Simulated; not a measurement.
# Ir3V, r2SCAN: a self-consistent calculation at fixed positions

Program: an electronic-structure code (development build), plane waves with its own PAW datasets. The cell is a known structure type with other elements put in, at an estimated volume. It was generated, and needn't be a real material.

## Input

Lengths are in Å, energies in eV and positions fractional. Keys for the starting density, mixing and convergence are left out.

```yaml
crystal:
  lattice:
    - [0.0, 3.839523, 0.0]
    - [3.839523, 0.0, 0.0]
    - [1.919762, 1.919762, -3.915446]
  atoms:
    - { symbol: Ir, position: [0.75, 0.25, 0.5] }
    - { symbol: Ir, position: [0.25, 0.75, 0.5] }
    - { symbol: Ir, position: [0.5, 0.5, 0.0] }
    - { symbol: V, position: [0.0, 0.0, 0.0] }
kpoints:
  mp_grid: { grid: [5, 5, 5], shift: [0.0, 0.0, 0.5] }
magnetization:
  spin_polarized: false
scf:
  occupations: { method: fermi_dirac }
  lower_state_search: "off"
hamiltonian:
  pseudopotentials: { kind: paw }
  xc: r2scan
basis:
  ecutwfc: 500
```

## Result

- Free energy: -38764.9517 eV per cell, -9691.2379 eV per atom (its zero depends on the PAW datasets)
- Energy extrapolated to zero smearing: -38764.9071 eV per cell
- Valence electrons: 64
- k-points at the start of the run: 18
- Spin: not polarised

Electrons near each atom are the smooth valence density's integral over a sphere (radii in Å: Ir 1.40, V 1.40). The spheres may overlap, only waves up to 11 Å⁻¹ are summed, and the values aren't ionic charges.

| Atom | Electrons |
|---|---|
| Ir 1 | 16.15 |
| Ir 2 | 16.15 |
| Ir 3 | 16.12 |
| V 4 | 12.35 |

Long-wave Fourier components of the smooth valence density, as its integral over the cell times exp(-iG·r), in electrons:

| h k l | d, Å | Re | Im |
|---|---|---|---|
| 0 0 1 | 3.915 | -2.51 | 0.00 |
| 0 1 1 | 3.447 | -2.10 | 0.00 |
| 1 0 1 | 3.447 | -2.10 | 0.00 |
| 0 1 0 | 3.447 | -2.10 | 0.00 |
| 1 0 0 | 3.447 | -2.10 | 0.00 |
| 1 1 1 | 2.715 | -1.28 | 0.00 |
| 1 -1 0 | 2.715 | -1.28 | 0.00 |
| 1 -1 1 | 2.231 | 26.8 | 0.00 |
| 1 -1 -1 | 2.231 | 26.8 | 0.00 |
| 1 1 0 | 2.231 | 26.8 | 0.00 |
| 1 1 2 | 2.231 | 26.8 | 0.00 |
| 0 1 2 | 2.159 | -0.37 | 0.00 |
| 0 1 -1 | 2.159 | -0.37 | 0.00 |
| 1 0 2 | 2.159 | -0.37 | 0.00 |

This state isn't known to be the ground state.
